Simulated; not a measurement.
# As2Si2Li2, PBE: a self-consistent calculation at fixed positions

Program: an electronic-structure code (development build), plane waves with its own PAW datasets. The cell is a known structure type with other elements put in, at an estimated volume. It was generated, and needn't be a real material.

## Input

Lengths are in Å, energies in eV and positions fractional. Keys for the starting density, mixing and convergence are left out.

```yaml
crystal:
  lattice:
    - [3.942469, 0.0, 0.0]
    - [0.0, 3.942469, 0.0]
    - [0.0, 0.0, 6.539934]
  atoms:
    - { symbol: As, position: [0.0, 0.5, 0.7783] }
    - { symbol: As, position: [0.5, 0.0, 0.2217] }
    - { symbol: Si, position: [0.0, 0.5, 0.353] }
    - { symbol: Si, position: [0.5, 0.0, 0.647] }
    - { symbol: Li, position: [0.0, 0.0, 0.0] }
    - { symbol: Li, position: [0.5, 0.5, 0.0] }
kpoints:
  mp_grid: { grid: [5, 5, 3], shift: [0.0, 0.0, 0.5] }
magnetization:
  spin_polarized: false
scf:
  occupations: { method: fermi_dirac }
  lower_state_search: "off"
hamiltonian:
  pseudopotentials: { kind: paw }
  xc: pbe
basis:
  ecutwfc: 420
```

## Result

- Free energy: -11392.6182 eV per cell, -1898.7697 eV per atom (its zero depends on the PAW datasets)
- Energy extrapolated to zero smearing: -11392.5873 eV per cell
- Valence electrons: 44
- k-points at the start of the run: 12
- Spin: not polarised

Electrons near each atom are the smooth valence density's integral over a sphere (radii in Å: As 1.40, Si 1.40, Li 1.40). The spheres may overlap, only waves up to 11 Å⁻¹ are summed, and the values aren't ionic charges.

| Atom | Electrons |
|---|---|
| As 1 | 14.04 |
| As 2 | 14.04 |
| Si 3 | 2.82 |
| Si 4 | 2.82 |
| Li 5 | 3.18 |
| Li 6 | 3.18 |

Long-wave Fourier components of the smooth valence density, as its integral over the cell times exp(-iG·r), in electrons:

| h k l | d, Å | Re | Im |
|---|---|---|---|
| 0 0 1 | 6.540 | 6.43 | 0.00 |
| 0 1 1 | 3.376 | 0.00 | -19.1 |
| 0 1 -1 | 3.376 | 0.00 | 19.1 |
| 1 0 1 | 3.376 | 0.00 | 19.1 |
| 1 0 -1 | 3.376 | 0.00 | -19.1 |
| 0 0 2 | 3.270 | -16.8 | 0.00 |
| 1 1 0 | 2.788 | -17.1 | 0.00 |
| 1 -1 0 | 2.788 | -17.1 | 0.00 |
| 1 1 1 | 2.564 | 0.89 | 0.00 |
| 1 1 -1 | 2.564 | 0.89 | 0.00 |
| 1 -1 1 | 2.564 | 0.89 | 0.00 |
| 1 -1 -1 | 2.564 | 0.89 | 0.00 |
| 0 1 2 | 2.517 | 0.00 | -7.09 |
| 0 1 -2 | 2.517 | 0.00 | 7.09 |

This state isn't known to be the ground state.
